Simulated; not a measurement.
# Ti2O6La2, PBE +U: a self-consistent calculation at fixed positions

Program: an electronic-structure code (development build), plane waves with its own PAW datasets. The cell is a known structure type with other elements put in, at an estimated volume. It was generated, and needn't be a real material.

## Input

Lengths are in Å, energies in eV and positions fractional. Keys for the starting density, mixing and convergence are left out.

```yaml
crystal:
  lattice:
    - [0.0, 4.13640729, 4.13640729]
    - [4.13640729, 0.0, 4.13640729]
    - [4.13640729, 4.13640729, 0.0]
  atoms:
    - { symbol: Ti, position: [0.0, 0.0, 0.0], spin: 1.0 }
    - { symbol: Ti, position: [0.5, 0.5, 0.5], spin: 1.0 }
    - { symbol: O, position: [0.75, 0.25, 0.25] }
    - { symbol: O, position: [0.25, 0.75, 0.75] }
    - { symbol: O, position: [0.25, 0.75, 0.25] }
    - { symbol: O, position: [0.75, 0.25, 0.75] }
    - { symbol: O, position: [0.25, 0.25, 0.75] }
    - { symbol: O, position: [0.75, 0.75, 0.25] }
    - { symbol: La, position: [0.25, 0.25, 0.25] }
    - { symbol: La, position: [0.75, 0.75, 0.75] }
kpoints:
  mp_grid: { grid: [4, 4, 4], shift: [0.0, 0.0, 0.0] }
magnetization:
  spin_polarized: true
scf:
  occupations: { method: fermi_dirac, width: 0.0646 }
hamiltonian:
  pseudopotentials: { kind: paw }
  xc: pbe
  hubbard:
    sites: [{ species: Ti, l: d, u_eff: 6.01 }]
    projectors: all-electron-ortho-atomic
basis:
  ecutwfc: 420
```

## Result

- Free energy: -20911.7015 eV per cell, -2091.1701 eV per atom (its zero depends on the PAW datasets)
- Energy extrapolated to zero smearing: -20911.7015 eV per cell
- Valence electrons: 82
- k-points at the start of the run: 36 (the crystal's symmetry wasn't imposed)
- Spin: collinear
- Total spin moment of the cell: about 2.0 μB

Electrons near each atom are the smooth valence density's integral over a sphere (radii in Å: Ti 1.40, O 0.95, La 1.40). The spheres may overlap, only waves up to 11 Å⁻¹ are summed, and the values aren't ionic charges. The spin moments are the program's own, from other spheres that don't overlap.

| Atom | Electrons | Spin moment, μB |
|---|---|---|
| Ti 1 | 11.29 | 0.72 |
| Ti 2 | 11.29 | 0.73 |
| O 3 | 5.68 | 0.00 |
| O 4 | 5.68 | 0.00 |
| O 5 | 5.68 | -0.01 |
| O 6 | 5.68 | -0.01 |
| O 7 | 5.68 | 0.00 |
| O 8 | 5.68 | 0.00 |
| La 9 | 7.98 | 0.02 |
| La 10 | 7.98 | 0.02 |

Long-wave Fourier components of the smooth valence density, as the integral over the cell of the density times exp(-iG·r), in electrons:

| h k l | d, Å | Re | Im |
|---|---|---|---|
| 0 0 1 | 4.776 | 0.02 | 0.00 |
| 0 1 1 | 4.136 | 16.1 | 0.00 |
| 1 0 1 | 4.136 | 16.1 | 0.00 |
| 1 1 0 | 4.136 | 16.1 | 0.00 |
| 1 2 1 | 2.925 | 12.6 | 0.00 |
| 2 1 1 | 2.925 | 12.8 | 0.00 |
| 0 1 -1 | 2.925 | 12.7 | 0.00 |
| 1 0 -1 | 2.925 | 12.8 | 0.00 |
| 1 1 2 | 2.925 | 12.7 | 0.00 |
| 1 -1 0 | 2.925 | 12.8 | 0.00 |
| 1 1 -1 | 2.494 | 0.15 | 0.00 |
| 2 1 0 | 2.494 | 0.10 | 0.00 |
| 2 1 2 | 2.494 | -0.13 | 0.00 |
| 2 2 1 | 2.494 | -0.03 | 0.00 |

This state isn't known to be the ground state.
